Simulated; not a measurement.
# Au2Br6Cs2, r2SCAN: a self-consistent calculation at fixed positions

Program: an electronic-structure code (development build), plane waves with its own PAW datasets. The cell is a known structure type with other elements put in, then strained and with its atoms displaced. It was generated, and needn't be a real material.

## Input

Lengths are in Å, energies in eV and positions fractional. Keys for the starting density, mixing and convergence are left out.

```yaml
crystal:
  lattice:
    - [0.106752, 7.850637, 0.086336]
    - [7.953488, 0.106752, -0.056771]
    - [4.071401, 3.915915, -5.644231]
  atoms:
    - { symbol: Au, position: [0.49117, 0.462333, 0.025348] }
    - { symbol: Br, position: [0.256037, 0.265931, 0.520496] }
    - { symbol: Br, position: [0.772086, 0.765973, 0.467502] }
    - { symbol: Cs, position: [0.741158, 0.238677, 0.538264] }
    - { symbol: Cs, position: [0.237436, 0.756452, 0.506189] }
    - { symbol: Br, position: [0.253567, 0.270786, 0.024801] }
    - { symbol: Br, position: [0.279896, 0.71547, 0.992184] }
    - { symbol: Br, position: [0.757697, 0.714021, 0.981126] }
    - { symbol: Br, position: [0.736742, 0.294723, 0.998222] }
    - { symbol: Au, position: [0.007703, 0.995657, 0.009959] }
kpoints:
  mp_grid: { grid: [3, 3, 3], shift: [0.0, 0.0, 0.0] }
magnetization:
  spin_polarized: false
scf:
  occupations: { method: fermi_dirac }
  lower_state_search: "off"
hamiltonian:
  pseudopotentials: { kind: paw }
  xc: r2scan
basis:
  ecutwfc: 500
```

## Result

- Free energy: -54465.3259 eV per cell, -5446.5326 eV per atom (its zero depends on the PAW datasets)
- Energy extrapolated to zero smearing: -54465.3184 eV per cell
- Valence electrons: 98
- k-points at the start of the run: 14
- Spin: not polarised

Electrons near each atom are the smooth valence density's integral over a sphere (radii in Å: Au 1.40, Br 1.40, Cs 1.40). The spheres may overlap, only waves up to 11 Å⁻¹ are summed, and the values aren't ionic charges.

| Atom | Electrons |
|---|---|
| Au 1 | 17.92 |
| Br 2 | 6.05 |
| Br 3 | 6.06 |
| Cs 4 | 6.67 |
| Cs 5 | 6.67 |
| Br 6 | 6.11 |
| Br 7 | 6.07 |
| Br 8 | 6.02 |
| Br 9 | 6.23 |
| Au 10 | 17.60 |

Long-wave Fourier components of the smooth valence density, as its integral over the cell times exp(-iG·r), in electrons:

| h k l | d, Å | Re | Im |
|---|---|---|---|
| 0 1 1 | 6.551 | -4.06 | -2.15 |
| 1 0 0 | 6.517 | -0.58 | -1.70 |
| 0 1 0 | 6.460 | -3.63 | -3.41 |
| 1 0 1 | 6.382 | -2.87 | 0.02 |
| 1 1 1 | 5.663 | 31.1 | -0.67 |
| 0 0 1 | 5.657 | 30.9 | -2.14 |
| 1 -1 0 | 5.510 | 31.1 | -5.33 |
| 1 1 0 | 4.013 | 28.6 | 5.39 |
| 1 -1 -1 | 4.000 | 29.3 | 1.36 |
| 1 1 2 | 3.991 | 29.6 | -3.30 |
| 0 2 1 | 3.975 | 30.2 | 1.53 |
| 2 0 1 | 3.924 | 28.7 | -2.76 |
| 1 -1 1 | 3.897 | 28.0 | -8.71 |
| 1 0 -1 | 3.429 | -0.53 | -2.10 |

This state isn't known to be the ground state.
